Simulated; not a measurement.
# SnVFe2, PBE: a self-consistent calculation at fixed positions

Program: an electronic-structure code (development build), plane waves with its own PAW datasets. The cell matches entry 1523356 of the Crystallography Open Database, at 0.981 times its volume per atom.

## Input

Lengths are in Å, energies in eV and positions fractional. Keys for the starting density, mixing and convergence are left out.

```yaml
crystal:
  lattice:
    - [0.0, 2.960337, 2.960337]
    - [2.960337, 0.0, 2.960337]
    - [2.960337, 2.960337, 0.0]
  atoms:
    - { symbol: Sn, position: [0.0, 0.0, 0.0] }
    - { symbol: V, position: [0.5, 0.5, 0.5] }
    - { symbol: Fe, position: [0.25, 0.25, 0.25] }
    - { symbol: Fe, position: [0.75, 0.75, 0.75] }
kpoints:
  mp_grid: { grid: [5, 5, 5], shift: [0.0, 0.0, 0.0] }
magnetization:
  spin_polarized: false
scf:
  occupations: { method: fermi_dirac }
  lower_state_search: "off"
hamiltonian:
  pseudopotentials: { kind: paw }
  xc: pbe
basis:
  ecutwfc: 420
```

## Result

- Free energy: -17897.5403 eV per cell, -4474.3851 eV per atom (its zero depends on the PAW datasets)
- Energy extrapolated to zero smearing: -17897.4440 eV per cell
- Valence electrons: 59
- k-points at the start of the run: 10
- Spin: not polarised

Electrons near each atom are the smooth valence density's integral over a sphere (radii in Å: Sn 1.40, V 1.40, Fe 1.40). The spheres may overlap, only waves up to 11 Å⁻¹ are summed, and the values aren't ionic charges.

| Atom | Electrons |
|---|---|
| Sn 1 | 12.84 |
| V 2 | 12.47 |
| Fe 3 | 16.12 |
| Fe 4 | 16.12 |

Long-wave Fourier components of the smooth valence density, as the integral over the cell of the density times exp(-iG·r), in electrons:

| h k l | d, Å | Re | Im |
|---|---|---|---|
| 0 0 1 | 3.418 | -0.05 | 0.00 |
| 0 1 0 | 3.418 | -0.05 | 0.00 |
| 1 0 0 | 3.418 | -0.05 | 0.00 |
| 1 1 1 | 3.418 | -0.05 | 0.00 |
| 0 1 1 | 2.960 | -6.51 | 0.00 |
| 1 0 1 | 2.960 | -6.51 | 0.00 |
| 1 1 0 | 2.960 | -6.51 | 0.00 |
| 0 1 -1 | 2.093 | 29.0 | 0.00 |
| 1 0 -1 | 2.093 | 29.0 | 0.00 |
| 1 1 2 | 2.093 | 29.0 | 0.00 |
| 1 2 1 | 2.093 | 29.0 | 0.00 |
| 1 -1 0 | 2.093 | 29.0 | 0.00 |
| 2 1 1 | 2.093 | 29.0 | 0.00 |
| 0 1 2 | 1.785 | -0.45 | 0.00 |

This state isn't known to be the ground state. Spin polarisation was switched off, and a magnetic state may lie much lower.
